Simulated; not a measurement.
# Si, B3LYP: a self-consistent calculation at fixed positions

Program: an electronic-structure code (development build), plane waves with its own PAW datasets. The system is an isolated atom, molecule or cluster in a periodic box.

## Input

Lengths are in Å, energies in eV and positions fractional. Keys for the starting density, mixing and convergence are left out.

```yaml
crystal:
  lattice:
    - [9.568106, 0.0, 0.0]
    - [0.0, 9.086317, 0.0]
    - [0.0, 0.0, 9.555263]
  atoms:
    - { symbol: Si, position: [0.5, 0.5, 0.5], spin: 2.0 }
kpoints:
  mp_grid: { grid: [1, 1, 1], shift: [0, 0, 0] }
magnetization:
  spin_polarized: true
scf:
  occupations: { method: fermi_dirac }
hamiltonian:
  pseudopotentials: { kind: paw }
  xc: b3lyp
basis:
  ecutwfc: 420
```

## Result

- Free energy: -635.8255 eV per cell, -635.8255 eV per atom (its zero depends on the PAW datasets)
- Energy extrapolated to zero smearing: -635.8253 eV per cell
- Valence electrons: 4
- k-points at the start of the run: 1
- Spin: collinear
- Total spin moment of the cell: about 2.0 μB

Electrons near each atom are the smooth valence density's integral over a sphere (radii in Å: Si 1.40). The spheres may overlap, only waves up to 11 Å⁻¹ are summed, and the values aren't ionic charges. The spin moments are the program's own, from other spheres that don't overlap.

| Atom | Electrons | Spin moment, μB |
|---|---|---|
| Si 1 | 2.57 | 2.00 |

Long-wave Fourier components of the smooth valence density, as its integral over the cell times exp(-iG·r), in electrons:

| h k l | d, Å | Re | Im |
|---|---|---|---|
| 1 0 0 | 9.568 | -3.45 | 0.00 |
| 0 0 1 | 9.555 | -3.45 | 0.00 |
| 0 1 0 | 9.086 | -3.44 | 0.00 |
| 1 0 1 | 6.761 | 3.07 | 0.00 |
| 1 0 -1 | 6.761 | 2.90 | 0.00 |
| 1 1 0 | 6.589 | 3.10 | 0.00 |
| 1 -1 0 | 6.589 | 2.86 | 0.00 |
| 0 1 1 | 6.585 | 3.09 | 0.00 |
| 0 1 -1 | 6.585 | 2.86 | 0.00 |
| 1 1 1 | 5.424 | -2.85 | 0.00 |
| 1 1 -1 | 5.424 | -2.51 | 0.00 |
| 1 -1 1 | 5.424 | -2.45 | 0.00 |
| 1 -1 -1 | 5.424 | -2.51 | 0.00 |
| 2 0 0 | 4.784 | 2.25 | 0.00 |

This state isn't known to be the ground state.
